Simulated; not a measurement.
# CuO4N4H6, PBE: a self-consistent calculation at fixed positions

Program: an electronic-structure code (development build), plane waves with its own PAW datasets. The cell is disordered. It was generated, and needn't be a real material.

## Input

Lengths are in Å, energies in eV and positions fractional. Keys for the starting density, mixing and convergence are left out.

```yaml
crystal:
  lattice:
    - [5.271591, -0.287889, -0.282998]
    - [-0.129019, 4.636428, -0.728435]
    - [-0.482843, 0.164211, 6.583522]
  atoms:
    - { symbol: Cu, position: [0.097632, 0.040827, 0.243823] }
    - { symbol: O, position: [0.5534, 0.530037, 0.958018] }
    - { symbol: O, position: [0.023579, 0.024978, 0.810548] }
    - { symbol: O, position: [0.641023, 0.31963, 0.247085] }
    - { symbol: O, position: [0.294621, 0.296144, 0.655474] }
    - { symbol: "N", position: [0.686717, 0.146001, 0.589436] }
    - { symbol: "N", position: [0.409078, 0.858575, 0.749394] }
    - { symbol: "N", position: [0.361991, 0.592732, 0.409096] }
    - { symbol: "N", position: [0.752891, 0.651087, 0.621141] }
    - { symbol: H, position: [0.721198, 0.118132, 0.981946] }
    - { symbol: H, position: [0.898077, 0.688944, 0.93011] }
    - { symbol: H, position: [0.090215, 0.773341, 0.55045] }
    - { symbol: H, position: [0.411521, 0.148221, 0.997492] }
    - { symbol: H, position: [0.99721, 0.428132, 0.776322] }
    - { symbol: H, position: [0.189708, 0.434803, 0.99613] }
kpoints:
  mp_grid: { grid: [4, 4, 3], shift: [0.0, 0.5, 0.5] }
magnetization:
  spin_polarized: false
scf:
  occupations: { method: fermi_dirac }
  lower_state_search: "off"
hamiltonian:
  pseudopotentials: { kind: paw }
  xc: pbe
basis:
  ecutwfc: 420
```

## Result

- Free energy: -10481.1329 eV per cell, -698.7422 eV per atom (its zero depends on the PAW datasets)
- Energy extrapolated to zero smearing: -10480.9775 eV per cell
- Valence electrons: 69
- k-points at the start of the run: 24
- Spin: not polarised

Electrons near each atom are the smooth valence density's integral over a sphere (radii in Å: Cu 1.40, O 0.95, N 1.02, H 0.66). The spheres may overlap, only waves up to 11 Å⁻¹ are summed, and the values aren't ionic charges.

| Atom | Electrons |
|---|---|
| Cu 1 | 17.69 |
| O 2 | 5.18 |
| O 3 | 5.22 |
| O 4 | 5.17 |
| O 5 | 5.15 |
| N 6 | 4.02 |
| N 7 | 4.05 |
| N 8 | 4.06 |
| N 9 | 4.07 |
| H 10 | 0.37 |
| H 11 | 0.40 |
| H 12 | 0.39 |
| H 13 | 0.38 |
| H 14 | 0.39 |
| H 15 | 0.40 |

Long-wave Fourier components of the smooth valence density, as its integral over the cell times exp(-iG·r), in electrons:

| h k l | d, Å | Re | Im |
|---|---|---|---|
| 0 0 1 | 6.486 | -3.13 | -2.79 |
| 1 0 0 | 5.222 | 2.82 | -7.44 |
| 0 1 0 | 4.637 | 11.0 | -8.57 |
| 1 0 -1 | 4.374 | 6.86 | 10.2 |
| 0 1 -1 | 4.048 | 7.28 | 8.27 |
| 1 0 1 | 3.817 | -3.79 | -8.32 |
| 1 -1 0 | 3.635 | 22.0 | -7.40 |
| 0 1 1 | 3.546 | -5.74 | -7.63 |
| 1 1 0 | 3.321 | 19.1 | -11.5 |
| 0 0 2 | 3.243 | -18.9 | -2.90 |
| 1 1 -1 | 3.210 | 11.4 | 10.3 |
| 1 -1 1 | 3.188 | -3.10 | -9.28 |
| 1 -1 -1 | 3.154 | 11.5 | 4.15 |
| 1 0 -2 | 2.944 | -16.7 | 9.22 |

This state isn't known to be the ground state.
